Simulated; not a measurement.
# MnBa2O4, PBEsol +U: a self-consistent calculation at fixed positions

Program: an electronic-structure code (development build), plane waves with its own PAW datasets. The cell is a known structure type with other elements put in, at an estimated volume. It was generated, and needn't be a real material.

## Input

Lengths are in Å, energies in eV and positions fractional. Keys for the starting density, mixing and convergence are left out.

```yaml
crystal:
  lattice:
    - [0.0, 3.943356, 0.0]
    - [3.943356, 0.0, 0.0]
    - [1.971678, 1.971678, -6.33515]
  atoms:
    - { symbol: Mn, position: [0.0, 0.0, 0.0] }
    - { symbol: Ba, position: [0.355, 0.355, 0.29] }
    - { symbol: Ba, position: [0.645, 0.645, 0.71] }
    - { symbol: O, position: [0.0, 0.5, 0.0] }
    - { symbol: O, position: [0.5, 0.0, 0.0] }
    - { symbol: O, position: [0.155, 0.155, 0.69] }
    - { symbol: O, position: [0.845, 0.845, 0.31] }
kpoints:
  mp_grid: { grid: [5, 5, 3], shift: [0.5, 0.5, 0.5] }
magnetization:
  spin_polarized: true
scf:
  occupations: { method: fermi_dirac, width: 0.0134 }
hamiltonian:
  pseudopotentials: { kind: paw }
  xc: pbesol
  hubbard:
    projectors: all-electron-ortho-atomic
    sites:
      - { species: Mn, l: d, u_eff: 3.44 }
      - { species: O, l: p, u_eff: 0.0 }
    v: [{ species: [Mn, O], l: [d, p], v: 0.59, r_cut: 2.357 }]
basis:
  ecutwfc: 420
```

## Result

- Free energy: -17842.3722 eV per cell, -2548.9103 eV per atom (its zero depends on the PAW datasets)
- Energy extrapolated to zero smearing: -17842.3722 eV per cell
- Valence electrons: 59
- k-points at the start of the run: 24
- Spin: collinear
- Total spin moment of the cell: about 3.0 μB

Electrons near each atom are the smooth valence density's integral over a sphere (radii in Å: Mn 1.40, Ba 1.40, O 0.95). The spheres may overlap, only waves up to 11 Å⁻¹ are summed, and the values aren't ionic charges. The spin moments are the program's own, from other spheres that don't overlap.

| Atom | Electrons | Spin moment, μB |
|---|---|---|
| Mn 1 | 15.24 | 2.67 |
| Ba 2 | 7.49 | 0.00 |
| Ba 3 | 7.49 | 0.00 |
| O 4 | 5.67 | -0.02 |
| O 5 | 5.67 | -0.02 |
| O 6 | 5.62 | -0.02 |
| O 7 | 5.62 | -0.02 |

Long-wave Fourier components of the smooth valence density, as its integral over the cell times exp(-iG·r), in electrons:

| h k l | d, Å | Re | Im |
|---|---|---|---|
| 0 0 1 | 6.335 | 16.9 | 0.00 |
| 0 1 0 | 3.765 | 11.1 | 0.00 |
| 0 1 1 | 3.765 | 11.1 | 0.00 |
| 1 0 0 | 3.765 | 11.1 | 0.00 |
| 1 0 1 | 3.765 | 11.1 | 0.00 |
| 0 0 2 | 3.168 | 6.10 | 0.00 |
| 0 1 2 | 2.882 | 7.16 | 0.00 |
| 0 1 -1 | 2.882 | 7.16 | 0.00 |
| 1 0 2 | 2.882 | 7.16 | 0.00 |
| 1 0 -1 | 2.882 | 7.16 | 0.00 |
| 1 1 1 | 2.788 | 15.8 | 0.00 |
| 1 -1 0 | 2.788 | 15.8 | 0.00 |
| 1 1 0 | 2.552 | -3.01 | 0.00 |
| 1 1 2 | 2.552 | -3.01 | 0.00 |

This state isn't known to be the ground state.
